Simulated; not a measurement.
# Pt4Dy2, r2SCAN +U: a self-consistent calculation at fixed positions

Program: an electronic-structure code (development build), plane waves with its own PAW datasets. The cell is strained, with displaced atoms. It was generated, and needn't be a real material.

## Input

Lengths are in Å, energies in eV and positions fractional. Keys for the starting density, mixing and convergence are left out.

```yaml
crystal:
  lattice:
    - [-0.075447, 3.857377, 3.87889]
    - [3.67309, -0.002305, 3.805748]
    - [3.755944, 3.867088, -0.085158]
  atoms:
    - { symbol: Pt, position: [0.631904, 0.610656, 0.628217] }
    - { symbol: Pt, position: [0.145389, 0.652152, 0.607777] }
    - { symbol: Pt, position: [0.630982, 0.614116, 0.124745] }
    - { symbol: Pt, position: [0.667258, 0.12348, 0.611285] }
    - { symbol: Dy, position: [0.983846, 0.030708, 0.994578] }
    - { symbol: Dy, position: [0.241201, 0.274863, 0.286121] }
kpoints:
  mp_grid: { grid: [4, 4, 4], shift: [0.0, 0.5, 0.0] }
magnetization:
  spin_polarized: true
scf:
  occupations: { method: fermi_dirac }
hamiltonian:
  pseudopotentials: { kind: paw }
  xc: r2scan
  hubbard:
    projectors: all-electron-ortho-atomic
    sites: [{ species: Dy, l: f, u_eff: 5.49 }]
basis:
  ecutwfc: 500
```

## Result

- Free energy: -71389.3192 eV per cell, -11898.2199 eV per atom (its zero depends on the PAW datasets)
- Energy extrapolated to zero smearing: -71389.2675 eV per cell
- Valence electrons: 112
- k-points at the start of the run: 32
- Spin: collinear
- Total spin moment of the cell: about 10.3 μB

Electrons near each atom are the smooth valence density's integral over a sphere (radii in Å: Pt 1.40, Dy 1.40). The spheres may overlap, only waves up to 11 Å⁻¹ are summed, and the values aren't ionic charges. The spin moments are the program's own, from other spheres that don't overlap.

| Atom | Electrons | Spin moment, μB |
|---|---|---|
| Pt 1 | 17.22 | -0.04 |
| Pt 2 | 17.19 | -0.05 |
| Pt 3 | 17.14 | -0.04 |
| Pt 4 | 17.23 | -0.04 |
| Dy 5 | 17.74 | 5.10 |
| Dy 6 | 17.75 | 5.10 |

Long-wave Fourier components of the smooth valence density, as its integral over the cell times exp(-iG·r), in electrons:

| h k l | d, Å | Re | Im |
|---|---|---|---|
| 0 0 1 | 4.494 | -9.71 | 3.63 |
| 1 0 0 | 4.479 | -1.25 | 8.04 |
| 0 1 0 | 4.364 | -6.74 | 1.65 |
| 1 1 1 | 4.361 | -2.65 | -2.34 |
| 1 1 0 | 3.882 | 8.30 | -0.87 |
| 1 0 1 | 3.863 | -2.40 | 4.71 |
| 0 1 1 | 3.750 | -1.21 | 3.09 |
| 1 0 -1 | 2.755 | 22.4 | 3.13 |
| 0 1 -1 | 2.743 | 22.4 | -3.34 |
| 2 1 1 | 2.734 | 22.2 | -3.52 |
| 1 1 2 | 2.693 | 21.0 | -8.33 |
| 1 -1 0 | 2.688 | 22.2 | 5.64 |
| 1 2 1 | 2.643 | 20.3 | -10.0 |
| 1 1 -1 | 2.362 | 17.9 | -26.8 |

This state isn't known to be the ground state. An open f shell has many self-consistent states, and a run often ends in a higher one.
